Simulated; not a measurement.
# Ga4CaBaO8, r2SCAN: a self-consistent calculation at fixed positions

Program: an electronic-structure code (development build), plane waves with its own PAW datasets. The cell matches entry 2008101 of the Crystallography Open Database, at 1.011 times its volume per atom.

## Input

Lengths are in Å, energies in eV and positions fractional. Keys for the starting density, mixing and convergence are left out.

```yaml
crystal:
  lattice:
    - [0.0, 0.0, 5.179457]
    - [4.141508, -4.620666, 2.589728]
    - [4.141508, 4.620666, -2.589728]
  atoms:
    - { symbol: Ga, position: [0.6284, 0.1244, 0.4588] }
    - { symbol: Ga, position: [0.294, 0.8756, 0.5412] }
    - { symbol: Ga, position: [0.6284, 0.5412, 0.8756] }
    - { symbol: Ga, position: [0.294, 0.4588, 0.1244] }
    - { symbol: Ca, position: [0.9339, 0.5, 0.5] }
    - { symbol: Ba, position: [0.0, 0.0, 0.0] }
    - { symbol: O, position: [0.2746, 0.1245, 0.4633] }
    - { symbol: O, position: [0.9358, 0.8755, 0.5367] }
    - { symbol: O, position: [0.2746, 0.5367, 0.8755] }
    - { symbol: O, position: [0.9358, 0.4633, 0.1245] }
    - { symbol: O, position: [0.4086, 0.6704, 0.3296] }
    - { symbol: O, position: [0.7494, 0.3296, 0.6704] }
    - { symbol: O, position: [0.581, 0.1872, 0.1872] }
    - { symbol: O, position: [0.581, 0.8128, 0.8128] }
kpoints:
  mp_grid: { grid: [4, 3, 3], shift: [0.5, 0.5, 0.5] }
magnetization:
  spin_polarized: false
scf:
  occupations: { method: fermi_dirac }
  lower_state_search: "off"
hamiltonian:
  pseudopotentials: { kind: paw }
  xc: r2scan
total_charge: -2
basis:
  ecutwfc: 500
```

## Result

- Free energy: -27487.3625 eV per cell, -1963.3830 eV per atom (its zero depends on the PAW datasets)
- Energy extrapolated to zero smearing: -27487.3109 eV per cell
- Valence electrons: 122
- k-points at the start of the run: 12
- Spin: not polarised

Electrons near each atom are the smooth valence density's integral over a sphere (radii in Å: Ga 1.40, Ca 1.40, Ba 1.40, O 0.95). The spheres may overlap, only waves up to 11 Å⁻¹ are summed, and the values aren't ionic charges.

| Atom | Electrons |
|---|---|
| Ga 1 | 13.52 |
| Ga 2 | 13.52 |
| Ga 3 | 13.52 |
| Ga 4 | 13.52 |
| Ca 5 | 8.52 |
| Ba 6 | 7.44 |
| O 7 | 5.82 |
| O 8 | 5.82 |
| O 9 | 5.82 |
| O 10 | 5.82 |
| O 11 | 5.83 |
| O 12 | 5.83 |
| O 13 | 5.78 |
| O 14 | 5.78 |

Long-wave Fourier components of the smooth valence density, as its integral over the cell times exp(-iG·r), in electrons:

| h k l | d, Å | Re | Im |
|---|---|---|---|
| 0 0 1 | 6.168 | -11.0 | 0.00 |
| 0 1 0 | 6.168 | -11.0 | 0.00 |
| 0 1 -1 | 4.621 | -14.8 | 0.00 |
| 1 0 0 | 4.518 | -13.8 | -0.88 |
| 1 1 -1 | 4.518 | -13.8 | -0.88 |
| 1 1 0 | 4.392 | 10.9 | 0.20 |
| 1 0 -1 | 4.392 | 10.9 | 0.20 |
| 0 1 1 | 4.141 | -38.3 | 0.00 |
| 1 0 1 | 3.183 | -11.8 | -0.98 |
| 1 2 -1 | 3.183 | -11.8 | -0.98 |
| 1 1 -2 | 3.183 | -11.8 | -0.98 |
| 1 -1 0 | 3.183 | -11.8 | -0.98 |
| 0 0 2 | 3.084 | 22.0 | 0.00 |
| 0 2 0 | 3.084 | 22.0 | 0.00 |

This state isn't known to be the ground state.
